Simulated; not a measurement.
# Th8Hg24, RPBE: a self-consistent calculation at fixed positions

Program: an electronic-structure code (development build), plane waves with its own PAW datasets. The cell is disordered. It was generated, and needn't be a real material.

## Input

Lengths are in Å, energies in eV and positions fractional. Keys for the starting density, mixing and convergence are left out.

```yaml
crystal:
  lattice:
    - [8.791219, -5.469323, 0.932795]
    - [1.497324, 8.617028, -1.352305]
    - [-0.458693, 0.448344, 9.503576]
  atoms:
    - { symbol: Th, position: [0.651937, 0.349842, 0.336976] }
    - { symbol: Th, position: [0.826171, 0.029357, 0.727897] }
    - { symbol: Th, position: [0.643607, 0.667468, 0.893976] }
    - { symbol: Th, position: [0.164455, 0.032078, 0.851796] }
    - { symbol: Th, position: [0.464232, 0.536953, 0.557819] }
    - { symbol: Th, position: [0.52263, 0.254454, 0.980277] }
    - { symbol: Th, position: [0.379347, 0.801334, 0.356722] }
    - { symbol: Th, position: [0.01746, 0.566259, 0.401203] }
    - { symbol: Hg, position: [0.288564, 0.742321, 0.6688] }
    - { symbol: Hg, position: [0.051961, 0.960433, 0.537111] }
    - { symbol: Hg, position: [0.305104, 0.944091, 0.099849] }
    - { symbol: Hg, position: [0.020938, 0.6687, 0.726728] }
    - { symbol: Hg, position: [0.147444, 0.385061, 0.632219] }
    - { symbol: Hg, position: [0.878195, 0.353523, 0.117361] }
    - { symbol: Hg, position: [0.512542, 0.569741, 0.187472] }
    - { symbol: Hg, position: [0.076039, 0.663707, 0.072338] }
    - { symbol: Hg, position: [0.337032, 0.402705, 0.837341] }
    - { symbol: Hg, position: [0.378729, 0.064616, 0.607329] }
    - { symbol: Hg, position: [0.334819, 0.131742, 0.348669] }
    - { symbol: Hg, position: [0.119517, 0.089162, 0.177634] }
    - { symbol: Hg, position: [0.22454, 0.388699, 0.326836] }
    - { symbol: Hg, position: [0.792181, 0.826917, 0.397897] }
    - { symbol: Hg, position: [0.814388, 0.624442, 0.142693] }
    - { symbol: Hg, position: [0.309082, 0.680471, 0.935927] }
    - { symbol: Hg, position: [0.785145, 0.63836, 0.601491] }
    - { symbol: Hg, position: [0.566962, 0.922135, 0.099862] }
    - { symbol: Hg, position: [0.114774, 0.327999, 0.023564] }
    - { symbol: Hg, position: [0.841568, 0.044171, 0.158534] }
    - { symbol: Hg, position: [0.721981, 0.336234, 0.681192] }
    - { symbol: Hg, position: [0.808769, 0.13904, 0.430811] }
    - { symbol: Hg, position: [0.949425, 0.398254, 0.851061] }
    - { symbol: Hg, position: [0.516955, 0.921739, 0.825136] }
kpoints:
  mp_grid: { grid: [2, 3, 2], shift: [0.5, 0.5, 0.5] }
magnetization:
  spin_polarized: false
scf:
  occupations: { method: fermi_dirac }
  lower_state_search: "off"
hamiltonian:
  pseudopotentials: { kind: paw }
  xc: rpbe
basis:
  ecutwfc: 420
```

## Result

- Free energy: -437876.6342 eV per cell, -13683.6448 eV per atom (its zero depends on the PAW datasets)
- Energy extrapolated to zero smearing: -437876.2238 eV per cell
- Valence electrons: 576
- k-points at the start of the run: 6
- Spin: not polarised

Electrons near each atom are the smooth valence density's integral over a sphere (radii in Å: Th 1.40, Hg 1.40). The spheres may overlap, only waves up to 11 Å⁻¹ are summed, and the values aren't ionic charges.

| Atom | Electrons |
|---|---|
| Th 1 | 8.57 |
| Th 2 | 8.50 |
| Th 3 | 8.57 |
| Th 4 | 8.56 |
| Th 5 | 8.56 |
| Th 6 | 8.52 |
| Th 7 | 8.55 |
| Th 8 | 8.52 |
| Hg 9 | 18.89 |
| Hg 10 | 18.65 |
| Hg 11 | 18.95 |
| Hg 12 | 18.84 |
| Hg 13 | 18.67 |
| Hg 14 | 18.90 |
| Hg 15 | 18.68 |
| Hg 16 | 18.78 |
| Hg 17 | 18.87 |
| Hg 18 | 18.69 |
| Hg 19 | 18.81 |
| Hg 20 | 18.80 |
| Hg 21 | 18.72 |
| Hg 22 | 18.70 |
| Hg 23 | 18.76 |
| Hg 24 | 18.86 |
| Hg 25 | 18.89 |
| Hg 26 | 18.80 |
| Hg 27 | 18.79 |
| Hg 28 | 18.71 |
| Hg 29 | 18.66 |
| Hg 30 | 18.72 |
| Hg 31 | 18.87 |
| Hg 32 | 18.85 |

Long-wave Fourier components of the smooth valence density, as the integral over the cell of the density times exp(-iG·r), in electrons:

| h k l | d, Å | Re | Im |
|---|---|---|---|
| 1 0 0 | 9.601 | 31.8 | -31.4 |
| 0 0 1 | 9.460 | 25.1 | -6.14 |
| 0 1 0 | 8.122 | -12.5 | 6.88 |
| 1 -1 0 | 7.859 | -26.0 | 15.9 |
| 1 0 -1 | 6.813 | -28.3 | -13.8 |
| 1 0 1 | 6.667 | 15.4 | -24.0 |
| 0 1 -1 | 6.543 | -1.46 | 39.9 |
| 1 -1 1 | 6.341 | -33.7 | -14.5 |
| 0 1 1 | 5.841 | -37.2 | -26.2 |
| 1 -1 -1 | 5.787 | -47.1 | 80.8 |
| 1 1 0 | 5.283 | -37.2 | -31.1 |
| 2 -1 0 | 5.069 | 4.75 | 1.52 |
| 2 0 0 | 4.801 | -40.7 | 41.0 |
| 1 1 -1 | 4.792 | 2.72 | -36.3 |

This state isn't known to be the ground state.
